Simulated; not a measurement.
# Cd2Se2, a composed functional: a self-consistent calculation at fixed positions

Program: an electronic-structure code (development build), plane waves with its own PAW datasets. The cell is a slab in vacuum. It was generated, and needn't be a real material.

## Input

Lengths are in Å, energies in eV and positions fractional. Keys for the starting density, mixing and convergence are left out.

```yaml
crystal:
  lattice:
    - [5.984482, 0.0, 0.0]
    - [0.001872, 4.231238, 0.0]
    - [0.0, 0.0, 13.518709]
  atoms:
    - { symbol: Cd, position: [0.263747, 0.246532, 0.079165] }
    - { symbol: Cd, position: [0.74828, 0.755786, 0.237787] }
    - { symbol: Se, position: [0.761924, 0.251306, 0.066332] }
    - { symbol: Se, position: [0.245162, 0.757273, 0.233119] }
kpoints:
  mp_grid: { grid: [3, 4, 1], shift: [0.0, 0.5, 0.0] }
magnetization:
  spin_polarized: false
scf:
  occupations: { method: fermi_dirac }
  lower_state_search: "off"
hamiltonian:
  pseudopotentials: { kind: paw }
  xc: { exchange: r2scan, correlation: pbe }
basis:
  ecutwfc: 500
```

## Result

- Free energy: -27490.6041 eV per cell, -6872.6510 eV per atom (its zero depends on the PAW datasets)
- Energy extrapolated to zero smearing: -27490.5956 eV per cell
- Valence electrons: 72
- k-points at the start of the run: 6
- Spin: not polarised

Electrons near each atom are the smooth valence density's integral over a sphere (radii in Å: Cd 1.40, Se 1.40). The spheres may overlap, only waves up to 11 Å⁻¹ are summed, and the values aren't ionic charges.

| Atom | Electrons |
|---|---|
| Cd 1 | 18.39 |
| Cd 2 | 18.38 |
| Se 3 | 14.82 |
| Se 4 | 14.85 |

Long-wave Fourier components of the smooth valence density, as its integral over the cell times exp(-iG·r), in electrons:

| h k l | d, Å | Re | Im |
|---|---|---|---|
| 0 0 1 | 13.519 | 34.7 | -50.7 |
| 0 0 2 | 6.759 | -12.6 | -32.1 |
| 1 0 0 | 5.984 | -0.19 | 0.05 |
| 1 0 1 | 5.472 | 0.22 | -2.13 |
| 1 0 -1 | 5.472 | -0.83 | -2.22 |
| 0 0 3 | 4.506 | -2.62 | -0.41 |
| 1 0 2 | 4.481 | -4.33 | -2.46 |
| 1 0 -2 | 4.481 | 3.70 | -3.23 |
| 0 1 0 | 4.231 | 1.42 | -0.01 |
| 0 1 1 | 4.038 | 15.9 | -24.1 |
| 0 1 -1 | 4.038 | -15.3 | -21.6 |
| 1 0 3 | 3.600 | -6.29 | 3.63 |
| 1 0 -3 | 3.600 | 6.49 | 2.40 |
| 0 1 2 | 3.587 | -17.5 | -43.0 |

This state isn't known to be the ground state.
